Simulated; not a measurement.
# Er3Pd3Tl3, PBE: a self-consistent calculation at fixed positions

Program: an electronic-structure code (development build), plane waves with its own PAW datasets. The cell is a known structure type with other elements put in, then strained and with its atoms displaced. It was generated, and needn't be a real material.

## Input

Lengths are in Å, energies in eV and positions fractional. Keys for the starting density, mixing and convergence are left out.

```yaml
crystal:
  lattice:
    - [7.851266, -0.057143, 0.094669]
    - [-3.97512, 6.794318, -0.07635]
    - [0.046708, -0.016531, 3.826941]
  atoms:
    - { symbol: Er, position: [0.569319, 0.978496, 0.493617] }
    - { symbol: Er, position: [0.4221, 0.419165, 0.526563] }
    - { symbol: Er, position: [0.974777, 0.585248, 0.442826] }
    - { symbol: Pd, position: [0.982909, 0.003789, 0.467385] }
    - { symbol: Tl, position: [0.244819, 0.016882, 0.96179] }
    - { symbol: Tl, position: [0.753156, 0.743502, 0.010463] }
    - { symbol: Tl, position: [0.016707, 0.266224, 0.981886] }
    - { symbol: Pd, position: [0.329776, 0.679638, 0.974753] }
    - { symbol: Pd, position: [0.657009, 0.366608, 0.97849] }
kpoints:
  mp_grid: { grid: [3, 3, 5], shift: [0.5, 0.5, 0.5] }
magnetization:
  spin_polarized: false
scf:
  occupations: { method: fermi_dirac }
  lower_state_search: "off"
hamiltonian:
  pseudopotentials: { kind: paw }
  xc: pbe
basis:
  ecutwfc: 420
```

## Result

- Free energy: -91514.0949 eV per cell, -10168.2328 eV per atom (its zero depends on the PAW datasets)
- Energy extrapolated to zero smearing: -91513.2279 eV per cell
- Valence electrons: 159
- k-points at the start of the run: 23
- Spin: not polarised

Electrons near each atom are the smooth valence density's integral over a sphere (radii in Å: Er 1.40, Pd 1.40, Tl 1.40). The spheres may overlap, only waves up to 11 Å⁻¹ are summed, and the values aren't ionic charges.

| Atom | Electrons |
|---|---|
| Er 1 | 19.97 |
| Er 2 | 20.05 |
| Er 3 | 20.01 |
| Pd 4 | 17.46 |
| Tl 5 | 11.42 |
| Tl 6 | 11.52 |
| Tl 7 | 11.42 |
| Pd 8 | 17.30 |
| Pd 9 | 17.38 |

Long-wave Fourier components of the smooth valence density, as its integral over the cell times exp(-iG·r), in electrons:

| h k l | d, Å | Re | Im |
|---|---|---|---|
| 1 -1 0 | 6.832 | 3.27 | -3.39 |
| 0 1 0 | 6.765 | -6.77 | 4.28 |
| 1 0 0 | 6.747 | -4.76 | 2.05 |
| 1 -2 0 | 3.935 | 10.4 | 28.2 |
| 2 -1 0 | 3.925 | 16.3 | -8.96 |
| 1 1 0 | 3.886 | 7.56 | 6.01 |
| 0 0 1 | 3.826 | -9.28 | -0.05 |
| 2 -2 0 | 3.416 | 14.6 | -5.12 |
| 0 2 0 | 3.382 | 26.3 | 5.28 |
| 1 -1 1 | 3.375 | -6.99 | 0.21 |
| 2 0 0 | 3.373 | 26.3 | 5.84 |
| 1 0 1 | 3.352 | 1.38 | -14.8 |
| 0 1 -1 | 3.342 | -14.4 | 0.49 |
| 0 1 1 | 3.318 | -4.16 | -1.50 |

This state isn't known to be the ground state.
